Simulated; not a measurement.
# S2CuSc, PBE: a self-consistent calculation at fixed positions

Program: an electronic-structure code (development build), plane waves with its own PAW datasets. The cell matches entry 1527295 of the Crystallography Open Database, at 1.019 times its volume per atom.

## Input

Lengths are in Å, energies in eV and positions fractional. Keys for the starting density, mixing and convergence are left out.

```yaml
crystal:
  lattice:
    - [1.878377, 3.253441, 0.0]
    - [-1.878377, 3.253441, 0.0]
    - [0.0, 0.0, 6.136309]
  atoms:
    - { symbol: S, position: [0.3333, 0.3334, 0.776] }
    - { symbol: S, position: [0.6667, 0.6666, 0.2542] }
    - { symbol: Cu, position: [0.3333, 0.3334, 0.4126] }
    - { symbol: Sc, position: [0.0, 0.0, 0.0] }
kpoints:
  mp_grid: { grid: [6, 6, 3], shift: [0.0, 0.0, 0.5] }
magnetization:
  spin_polarized: false
scf:
  occupations: { method: fermi_dirac }
  lower_state_search: "off"
hamiltonian:
  pseudopotentials: { kind: paw }
  xc: pbe
basis:
  ecutwfc: 420
```

## Result

- Free energy: -10570.2631 eV per cell, -2642.5658 eV per atom (its zero depends on the PAW datasets)
- Energy extrapolated to zero smearing: -10570.2626 eV per cell
- Valence electrons: 42
- k-points at the start of the run: 34
- Spin: not polarised

Electrons near each atom are the smooth valence density's integral over a sphere (radii in Å: S 1.32, Cu 1.40, Sc 1.40). The spheres may overlap, only waves up to 11 Å⁻¹ are summed, and the values aren't ionic charges.

| Atom | Electrons |
|---|---|
| S 1 | 5.47 |
| S 2 | 5.49 |
| Cu 3 | 18.68 |
| Sc 4 | 9.52 |

Long-wave Fourier components of the smooth valence density, as its integral over the cell times exp(-iG·r), in electrons:

| h k l | d, Å | Re | Im |
|---|---|---|---|
| 0 0 1 | 6.136 | -5.11 | -9.19 |
| 0 1 0 | 3.253 | -3.88 | -13.0 |
| 1 1 0 | 3.253 | -3.87 | 13.0 |
| 1 0 0 | 3.253 | -3.87 | -13.0 |
| 0 0 2 | 3.068 | 7.76 | 14.1 |
| 0 1 1 | 2.874 | 9.69 | 13.9 |
| 0 1 -1 | 2.874 | 14.2 | 6.38 |
| 1 1 1 | 2.874 | 14.2 | -6.39 |
| 1 1 -1 | 2.874 | 9.69 | -13.9 |
| 1 0 1 | 2.874 | 9.69 | 13.9 |
| 1 0 -1 | 2.874 | 14.2 | 6.39 |
| 0 1 2 | 2.232 | 13.0 | -10.7 |
| 0 1 -2 | 2.232 | -6.80 | 0.81 |
| 1 0 2 | 2.232 | 13.1 | -10.7 |

This state isn't known to be the ground state.
